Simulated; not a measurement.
# Sr2FeSb4, PBE with spin-orbit coupling: a self-consistent calculation at fixed positions

Program: an electronic-structure code (development build), plane waves with its own PAW datasets. The cell is a known structure type with other elements put in, at an estimated volume. It was generated, and needn't be a real material.

## Input

Lengths are in Å, energies in eV and positions fractional. Keys for the starting density, mixing and convergence are left out.

```yaml
crystal:
  lattice:
    - [0.0, 4.549549, 0.0]
    - [4.549549, 0.0, 0.0]
    - [2.274775, 2.274775, -7.506095]
  atoms:
    - { symbol: Sr, position: [0.356, 0.356, 0.288] }
    - { symbol: Sr, position: [0.644, 0.644, 0.712] }
    - { symbol: Fe, position: [0.0, 0.0, 0.0] }
    - { symbol: Sb, position: [0.5, 0.0, 0.0] }
    - { symbol: Sb, position: [0.0, 0.5, 0.0] }
    - { symbol: Sb, position: [0.157, 0.157, 0.686] }
    - { symbol: Sb, position: [0.843, 0.843, 0.314] }
kpoints:
  mp_grid: { grid: [4, 4, 3], shift: [0.0, 0.0, 0.5] }
magnetization:
  noncollinear: true
  spin_orbit: true
scf:
  occupations: { method: fermi_dirac, width: 0.0674 }
hamiltonian:
  pseudopotentials: { kind: paw_fr }
  xc: pbe
basis:
  ecutwfc: 420
```

## Result

- Free energy: -37516.2857 eV per cell, -5359.4694 eV per atom (its zero depends on the PAW datasets)
- Energy extrapolated to zero smearing: -37516.2604 eV per cell
- Valence electrons: 96
- k-points at the start of the run: 17
- Spin: spinor wavefunctions, with every site's spin moment under 0.01 μB

Electrons near each atom are the smooth valence density's integral over a sphere (radii in Å: Sr 1.40, Fe 1.40, Sb 1.40). The spheres may overlap, only waves up to 11 Å⁻¹ are summed, and the values aren't ionic charges.

| Atom | Electrons |
|---|---|
| Sr 1 | 8.25 |
| Sr 2 | 8.25 |
| Fe 3 | 17.21 |
| Sb 4 | 13.54 |
| Sb 5 | 13.54 |
| Sb 6 | 13.35 |
| Sb 7 | 13.35 |

Long-wave Fourier components of the smooth valence density, as its integral over the cell times exp(-iG·r), in electrons:

| h k l | d, Å | Re | Im |
|---|---|---|---|
| 0 0 1 | 7.506 | 27.4 | 0.00 |
| 0 1 0 | 4.354 | 18.0 | 0.00 |
| 0 1 1 | 4.354 | 18.0 | 0.00 |
| 1 0 0 | 4.354 | 18.0 | 0.00 |
| 1 0 1 | 4.354 | 18.0 | 0.00 |
| 0 0 2 | 3.753 | 8.92 | 0.00 |
| 0 1 2 | 3.366 | 2.68 | 0.00 |
| 0 1 -1 | 3.366 | 2.68 | 0.00 |
| 1 0 2 | 3.366 | 2.68 | 0.00 |
| 1 0 -1 | 3.366 | 2.68 | 0.00 |
| 1 1 1 | 3.217 | 22.0 | 0.00 |
| 1 -1 0 | 3.217 | 22.0 | 0.00 |
| 1 1 0 | 2.957 | -15.0 | 0.00 |
| 1 1 2 | 2.957 | -15.0 | 0.00 |

This state isn't known to be the ground state.
